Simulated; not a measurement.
# AuF3, PBE: a self-consistent calculation at fixed positions

Program: an electronic-structure code (development build), plane waves with its own PAW datasets. The system is an isolated atom, molecule or cluster in a periodic box.

## Input

Lengths are in Å, energies in eV and positions fractional. Keys for the starting density, mixing and convergence are left out.

```yaml
crystal:
  lattice:
    - [10.98477, 0.0, 0.0]
    - [0.0, 10.193773, 0.0]
    - [0.0, 0.0, 9.351178]
  atoms:
    - { symbol: Au, position: [0.511146325, 0.462563533, 0.492599391] }
    - { symbol: F, position: [0.353578883, 0.387269515, 0.488264757] }
    - { symbol: F, position: [0.646421117, 0.381015219, 0.415346861] }
    - { symbol: F, position: [0.526704586, 0.618984781, 0.584653139] }
kpoints:
  mp_grid: { grid: [1, 1, 1], shift: [0.0, 0.0, 0.0] }
magnetization:
  spin_polarized: false
scf:
  occupations: { method: fermi_dirac }
  lower_state_search: "off"
hamiltonian:
  pseudopotentials: { kind: paw }
  xc: pbe
basis:
  ecutwfc: 420
```

## Result

- Free energy: -15567.4232 eV per cell, -3891.8558 eV per atom (its zero depends on the PAW datasets)
- Energy extrapolated to zero smearing: -15567.2909 eV per cell
- Valence electrons: 40
- k-points at the start of the run: 1
- Spin: not polarised

Electrons near each atom are the smooth valence density's integral over a sphere (radii in Å: Au 1.40, F 0.96). The spheres may overlap, only waves up to 11 Å⁻¹ are summed, and the values aren't ionic charges.

| Atom | Electrons |
|---|---|
| Au 1 | 18.36 |
| F 2 | 6.63 |
| F 3 | 6.66 |
| F 4 | 6.69 |

Long-wave Fourier components of the smooth valence density, as its integral over the cell times exp(-iG·r), in electrons:

| h k l | d, Å | Re | Im |
|---|---|---|---|
| 1 0 0 | 10.985 | -33.1 | 2.40 |
| 0 1 0 | 10.194 | -32.7 | -8.67 |
| 0 0 1 | 9.351 | -36.4 | -1.33 |
| 1 1 0 | 7.472 | 27.2 | 3.02 |
| 1 -1 0 | 7.472 | 27.9 | -6.70 |
| 1 0 1 | 7.120 | 32.0 | -1.64 |
| 1 0 -1 | 7.120 | 28.4 | -1.17 |
| 0 1 1 | 6.891 | 24.7 | 9.45 |
| 0 1 -1 | 6.891 | 35.1 | 7.16 |
| 1 1 1 | 5.837 | -21.9 | -5.73 |
| 1 1 -1 | 5.837 | -27.3 | -1.76 |
| 1 -1 1 | 5.837 | -31.3 | 7.94 |
| 1 -1 -1 | 5.837 | -20.7 | 4.02 |
| 2 0 0 | 5.492 | 18.3 | -4.37 |

This state isn't known to be the ground state.
